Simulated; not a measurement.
# Tl2CaSb2, a composed functional: a self-consistent calculation at fixed positions

Program: an electronic-structure code (development build), plane waves with its own PAW datasets. The cell is a known structure type with other elements put in, at an estimated volume. It was generated, and needn't be a real material.

## Input

Lengths are in Å, energies in eV and positions fractional. Keys for the starting density, mixing and convergence are left out.

```yaml
crystal:
  lattice:
    - [4.799776, 0.0, 0.0]
    - [-2.399888, 4.156729, 0.0]
    - [0.0, 0.0, 8.066996]
  atoms:
    - { symbol: Tl, position: [0.3333, 0.6667, 0.6307] }
    - { symbol: Tl, position: [0.6667, 0.3333, 0.3693] }
    - { symbol: Ca, position: [0.0, 0.0, 0.0] }
    - { symbol: Sb, position: [0.3333, 0.6667, 0.2571] }
    - { symbol: Sb, position: [0.6667, 0.3333, 0.7429] }
kpoints:
  mp_grid: { grid: [3, 3, 1], shift: [0, 0, 0] }
magnetization:
  spin_polarized: false
scf:
  occupations: { method: fermi_dirac, width: 0.0168 }
hamiltonian:
  pseudopotentials: { kind: paw }
  xc: { exchange: pbe, correlation: pbe, exx: { coeff: 0.313 } }
basis:
  ecutwfc: 420
```

## Result

The hybrid ran on the mesh above. Its free energy and density were then corrected to a 4×4×3 mesh, by adding the change that a PBE run showed between the two meshes.

- Free energy: -37686.4683 eV per cell, -7537.2937 eV per atom (its zero depends on the PAW datasets)
- Valence electrons: 66
- k-points at the start of the run: 4
- Spin: not polarised

Electrons near each atom are the smooth valence density's integral over a sphere (radii in Å: Tl 1.40, Ca 1.40, Sb 1.40). The spheres may overlap, only waves up to 11 Å⁻¹ are summed, and the values aren't ionic charges.

| Atom | Electrons |
|---|---|
| Tl 1 | 11.35 |
| Tl 2 | 11.35 |
| Ca 3 | 8.24 |
| Sb 4 | 13.15 |
| Sb 5 | 13.15 |

Long-wave Fourier components of the smooth valence density, as its integral over the cell times exp(-iG·r), in electrons:

| h k l | d, Å | Re | Im |
|---|---|---|---|
| 0 0 1 | 8.067 | -8.37 | 0.00 |
| 0 1 0 | 4.157 | -13.3 | 0.00 |
| 1 0 0 | 4.157 | -13.3 | 0.00 |
| 1 -1 0 | 4.157 | -13.4 | 0.00 |
| 0 0 2 | 4.034 | -16.3 | 0.00 |
| 0 1 1 | 3.695 | 19.9 | 0.00 |
| 0 1 -1 | 3.695 | 5.20 | 0.00 |
| 1 0 1 | 3.695 | 5.20 | 0.00 |
| 1 0 -1 | 3.695 | 19.9 | 0.00 |
| 1 -1 1 | 3.695 | 19.9 | 0.00 |
| 1 -1 -1 | 3.695 | 5.23 | 0.00 |
| 0 1 2 | 2.895 | 24.6 | 0.00 |
| 0 1 -2 | 2.895 | 4.18 | 0.00 |
| 1 0 2 | 2.895 | 4.18 | 0.00 |

This state isn't known to be the ground state.
